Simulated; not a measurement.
# Cr2, r2SCAN: a self-consistent calculation at fixed positions

Program: an electronic-structure code (development build), plane waves with its own PAW datasets. The cell is a known structure type with other elements put in, at an estimated volume. It was generated, and needn't be a real material.

## Input

Lengths are in Å, energies in eV and positions fractional. Keys for the starting density, mixing and convergence are left out.

```yaml
crystal:
  lattice:
    - [0.0, 0.0, 3.016296]
    - [-3.016296, 3.016296, 0.0]
    - [1.508148, 1.508148, -1.508148]
  atoms:
    - { symbol: Cr, position: [0.0, 0.0, 0.0], spin: 3.0 }
    - { symbol: Cr, position: [0.5, 0.5, 0.0], spin: -3.0 }
kpoints:
  mp_grid: { grid: [7, 4, 8], shift: [0.0, 0.0, 0.5] }
magnetization:
  spin_polarized: true
scf:
  occupations: { method: fermi_dirac }
hamiltonian:
  pseudopotentials: { kind: paw }
  xc: r2scan
basis:
  ecutwfc: 500
```

## Result

- Free energy: -6764.3332 eV per cell, -3382.1666 eV per atom (its zero depends on the PAW datasets)
- Energy extrapolated to zero smearing: -6764.2950 eV per cell
- Valence electrons: 28
- k-points at the start of the run: 84
- Spin: collinear
- Total spin moment of the cell: about 0.0 μB

Electrons near each atom are the smooth valence density's integral over a sphere (radii in Å: Cr 1.40). The spheres may overlap, only waves up to 11 Å⁻¹ are summed, and the values aren't ionic charges. The spin moments are the program's own, from other spheres that don't overlap.

| Atom | Electrons | Spin moment, μB |
|---|---|---|
| Cr 1 | 13.48 | 2.52 |
| Cr 2 | 13.48 | -2.52 |

Long-wave Fourier components of the smooth valence density, as its integral over the cell times exp(-iG·r), in electrons:

| h k l | d, Å | Re | Im |
|---|---|---|---|
| 0 0 1 | 2.133 | 14.1 | 0.00 |
| 0 2 0 | 2.133 | 14.0 | 0.00 |
| 1 1 0 | 2.133 | 14.0 | 0.00 |
| 1 1 -1 | 2.133 | 14.0 | 0.00 |
| 1 -1 0 | 2.133 | 14.0 | 0.00 |
| 1 -1 -1 | 2.133 | 14.0 | 0.00 |
| 0 2 -1 | 1.508 | 9.09 | 0.00 |
| 0 2 1 | 1.508 | 9.09 | 0.00 |
| 2 0 -1 | 1.508 | 9.12 | 0.00 |
| 1 3 -1 | 1.231 | 6.05 | 0.00 |
| 1 -3 0 | 1.231 | 6.05 | 0.00 |
| 1 -3 -1 | 1.231 | 6.05 | 0.00 |
| 1 -1 1 | 1.231 | 6.06 | 0.00 |
| 2 -2 -1 | 1.231 | 6.14 | 0.00 |

This state isn't known to be the ground state.
